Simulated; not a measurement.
# O6Ba2Te2S, r2SCAN: a self-consistent calculation at fixed positions

Program: an electronic-structure code (development build), plane waves with its own PAW datasets. The cell is a crystal's, with a point defect. It was generated, and needn't be a real material.

## Input

Lengths are in Å, energies in eV and positions fractional. Keys for the starting density, mixing and convergence are left out.

```yaml
crystal:
  lattice:
    - [4.573802, -0.038439, 0.027139]
    - [-0.049308, 6.11657, 0.047653]
    - [-1.940201, 0.071286, 6.913561]
  atoms:
    - { symbol: O, position: [0.199998, 0.002789, 0.333907] }
    - { symbol: O, position: [0.808163, 0.495662, 0.661995] }
    - { symbol: O, position: [0.787382, 0.978778, 0.653342] }
    - { symbol: O, position: [0.160063, 0.512412, 0.323055] }
    - { symbol: O, position: [0.648017, 0.259557, 0.084437] }
    - { symbol: O, position: [0.311666, 0.730282, 0.880246] }
    - { symbol: Ba, position: [0.312067, 0.249438, 0.691486] }
    - { symbol: Ba, position: [0.645539, 0.731772, 0.324416] }
    - { symbol: Te, position: [0.077809, 0.253337, 0.17063] }
    - { symbol: Te, position: [0.949026, 0.747543, 0.856417] }
    - { symbol: S, position: [0.204872, 0.726032, 0.592525] }
kpoints:
  mp_grid: { grid: [4, 3, 3], shift: [0.0, 0.0, 0.0] }
magnetization:
  spin_polarized: false
scf:
  occupations: { method: fermi_dirac }
  lower_state_search: "off"
hamiltonian:
  pseudopotentials: { kind: paw }
  xc: r2scan
basis:
  ecutwfc: 500
```

## Result

- Free energy: -30232.9214 eV per cell, -2748.4474 eV per atom (its zero depends on the PAW datasets)
- Energy extrapolated to zero smearing: -30232.8920 eV per cell
- Valence electrons: 94
- k-points at the start of the run: 19
- Spin: not polarised

Electrons near each atom are the smooth valence density's integral over a sphere (radii in Å: O 0.95, Ba 1.40, Te 1.40, S 1.32). The spheres may overlap, only waves up to 11 Å⁻¹ are summed, and the values aren't ionic charges.

| Atom | Electrons |
|---|---|
| O 1 | 5.69 |
| O 2 | 5.63 |
| O 3 | 5.64 |
| O 4 | 5.72 |
| O 5 | 5.68 |
| O 6 | 5.99 |
| Ba 7 | 7.38 |
| Ba 8 | 7.43 |
| Te 9 | 14.65 |
| Te 10 | 15.22 |
| S 11 | 5.47 |

Long-wave Fourier components of the smooth valence density, as its integral over the cell times exp(-iG·r), in electrons:

| h k l | d, Å | Re | Im |
|---|---|---|---|
| 0 0 1 | 6.924 | 1.96 | 2.44 |
| 0 1 0 | 6.115 | -3.12 | 5.65 |
| 0 1 1 | 4.620 | -18.7 | -3.73 |
| 0 1 -1 | 4.548 | 17.1 | -3.72 |
| 1 0 0 | 4.411 | 19.5 | -6.38 |
| 1 0 -1 | 4.266 | 13.5 | 1.63 |
| 1 -1 0 | 3.597 | 3.32 | -1.97 |
| 1 1 0 | 3.558 | -6.24 | 2.03 |
| 1 -1 -1 | 3.534 | -18.2 | 0.49 |
| 1 1 -1 | 3.465 | 22.1 | -0.48 |
| 0 0 2 | 3.462 | -18.9 | -1.74 |
| 1 0 1 | 3.341 | -4.96 | 1.29 |
| 1 0 -2 | 3.159 | -17.1 | 2.48 |
| 0 2 0 | 3.058 | -19.0 | -1.49 |

This state isn't known to be the ground state.
